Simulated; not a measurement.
# Co4Pr4Al2, PBEsol: a self-consistent calculation at fixed positions

Program: an electronic-structure code (development build), plane waves with its own PAW datasets. The cell matches entry 8104102 of the Crystallography Open Database, at 1.031 times its volume per atom.

## Input

Lengths are in Å, energies in eV and positions fractional. Keys for the starting density, mixing and convergence are left out.

```yaml
crystal:
  lattice:
    - [4.84716516, 2.83353303, 0.0]
    - [4.84716516, -2.83353303, 0.0]
    - [1.88164981, 0.0, -7.60910463]
  atoms:
    - { symbol: Co, position: [0.28106, 0.99858, 0.99405] }
    - { symbol: Co, position: [0.00142, 0.71894, 0.50595] }
    - { symbol: Co, position: [0.71894, 0.00142, 0.00595] }
    - { symbol: Co, position: [0.99858, 0.28106, 0.49405] }
    - { symbol: Pr, position: [0.50019, 0.20831, 0.64571] }
    - { symbol: Pr, position: [0.79169, 0.49981, 0.85429] }
    - { symbol: Pr, position: [0.49981, 0.79169, 0.35429] }
    - { symbol: Pr, position: [0.20831, 0.50019, 0.14571] }
    - { symbol: Al, position: [0.1252, 0.8748, 0.75] }
    - { symbol: Al, position: [0.8748, 0.1252, 0.25] }
kpoints:
  mp_grid: { grid: [4, 4, 3], shift: [0.0, 0.0, 0.0] }
magnetization:
  spin_polarized: false
scf:
  occupations: { method: methfessel_paxton, width: 0.1504 }
  lower_state_search: "off"
hamiltonian:
  pseudopotentials: { kind: paw }
  xc: pbesol
basis:
  ecutwfc: 420
```

## Result

- Free energy: -48786.8705 eV per cell, -4878.6870 eV per atom (its zero depends on the PAW datasets)
- Energy extrapolated to zero smearing: -48786.8789 eV per cell
- Valence electrons: 126
- k-points at the start of the run: 17
- Spin: not polarised

Electrons near each atom are the smooth valence density's integral over a sphere (radii in Å: Co 1.39, Pr 1.40, Al 1.40). The spheres may overlap, only waves up to 11 Å⁻¹ are summed, and the values aren't ionic charges.

| Atom | Electrons |
|---|---|
| Co 1 | 16.59 |
| Co 2 | 16.59 |
| Co 3 | 16.59 |
| Co 4 | 16.59 |
| Pr 5 | 10.44 |
| Pr 6 | 10.44 |
| Pr 7 | 10.44 |
| Pr 8 | 10.44 |
| Al 9 | 2.12 |
| Al 10 | 2.12 |

Long-wave Fourier components of the smooth valence density, as its integral over the cell times exp(-iG·r), in electrons:

| h k l | d, Å | Re | Im |
|---|---|---|---|
| 0 1 0 | 4.855 | 13.2 | 0.00 |
| 1 0 0 | 4.855 | 13.2 | 0.00 |
| 1 1 0 | 4.705 | -17.1 | 0.00 |
| 0 1 1 | 4.344 | 31.8 | 0.00 |
| 1 0 1 | 4.344 | -31.8 | 0.00 |
| 0 1 -1 | 3.881 | 13.1 | 0.00 |
| 1 0 -1 | 3.881 | -13.1 | 0.00 |
| 0 0 2 | 3.805 | 46.0 | 0.00 |
| 1 1 2 | 3.382 | 18.6 | 0.00 |
| 0 1 2 | 3.193 | 12.9 | 0.00 |
| 1 0 2 | 3.193 | 12.9 | 0.00 |
| 1 -1 0 | 2.833 | -15.2 | 0.00 |
| 0 1 -2 | 2.829 | 28.8 | 0.00 |
| 1 0 -2 | 2.829 | 28.8 | 0.00 |

This state isn't known to be the ground state.
